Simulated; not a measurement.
# IPCa2, a composed functional with spin-orbit coupling: a self-consistent calculation at fixed positions

Program: an electronic-structure code (development build), plane waves with its own PAW datasets. The cell is a known structure type with other elements put in, then strained and with its atoms displaced. It was generated, and needn't be a real material.

## Input

Lengths are in Å, energies in eV and positions fractional. Keys for the starting density, mixing and convergence are left out.

```yaml
crystal:
  lattice:
    - [2.213393, 3.673604, 0.053958]
    - [-2.109837, 3.613816, 0.041963]
    - [-0.013717, -2.333097, 7.642175]
  atoms:
    - { symbol: I, position: [0.047987, 0.969071, 0.019459] }
    - { symbol: P, position: [0.495512, 0.548553, 0.477388] }
    - { symbol: Ca, position: [0.199897, 0.254461, 0.688798] }
    - { symbol: Ca, position: [0.741555, 0.795469, 0.323033] }
kpoints:
  mp_grid: { grid: [3, 3, 1], shift: [0, 0, 0] }
magnetization:
  noncollinear: true
  spin_orbit: true
scf:
  occupations: { method: gaussian, width: 0.0605 }
hamiltonian:
  pseudopotentials: { kind: paw_fr }
  xc: { exchange: pbe, correlation: pbe, exx: { coeff: 0.426 } }
basis:
  ecutwfc: 420
```

## Result

The hybrid ran on the mesh above. Its free energy and density were then corrected to a 5×5×3 mesh, by adding the change that a PBE run showed between the two meshes.

- Free energy: -11913.0179 eV per cell, -2978.2545 eV per atom (its zero depends on the PAW datasets)
- Valence electrons: 42
- k-points at the start of the run: 5
- Spin: spinor wavefunctions, with every site's spin moment under 0.01 μB

Electrons near each atom are the smooth valence density's integral over a sphere (radii in Å: I 1.40, P 1.39, Ca 1.40). The spheres may overlap, only waves up to 11 Å⁻¹ are summed, and the values aren't ionic charges.

| Atom | Electrons |
|---|---|
| I 1 | 15.16 |
| P 2 | 4.65 |
| Ca 3 | 8.32 |
| Ca 4 | 8.52 |

Long-wave Fourier components of the smooth valence density, as the integral over the cell of the density times exp(-iG·r), in electrons:

| h k l | d, Å | Re | Im |
|---|---|---|---|
| 0 0 1 | 7.672 | 3.68 | -2.32 |
| 0 0 2 | 3.836 | 5.94 | -1.46 |
| 1 0 0 | 3.724 | 10.2 | -3.27 |
| 0 1 0 | 3.631 | 10.5 | 2.90 |
| 1 1 -1 | 3.583 | 11.2 | 1.40 |
| 1 0 -1 | 3.558 | 2.20 | -5.06 |
| 1 1 0 | 3.498 | 1.75 | -2.27 |
| 0 1 -1 | 3.490 | 1.29 | 3.90 |
| 1 0 1 | 3.175 | 21.6 | -2.58 |
| 0 1 1 | 3.108 | 22.0 | -1.51 |
| 1 1 -2 | 3.042 | 21.1 | 1.28 |
| 1 1 1 | 2.892 | 14.8 | -2.03 |
| 1 0 -2 | 2.889 | 15.0 | 1.63 |
| 0 1 -2 | 2.858 | 14.5 | 4.40 |

This state isn't known to be the ground state.
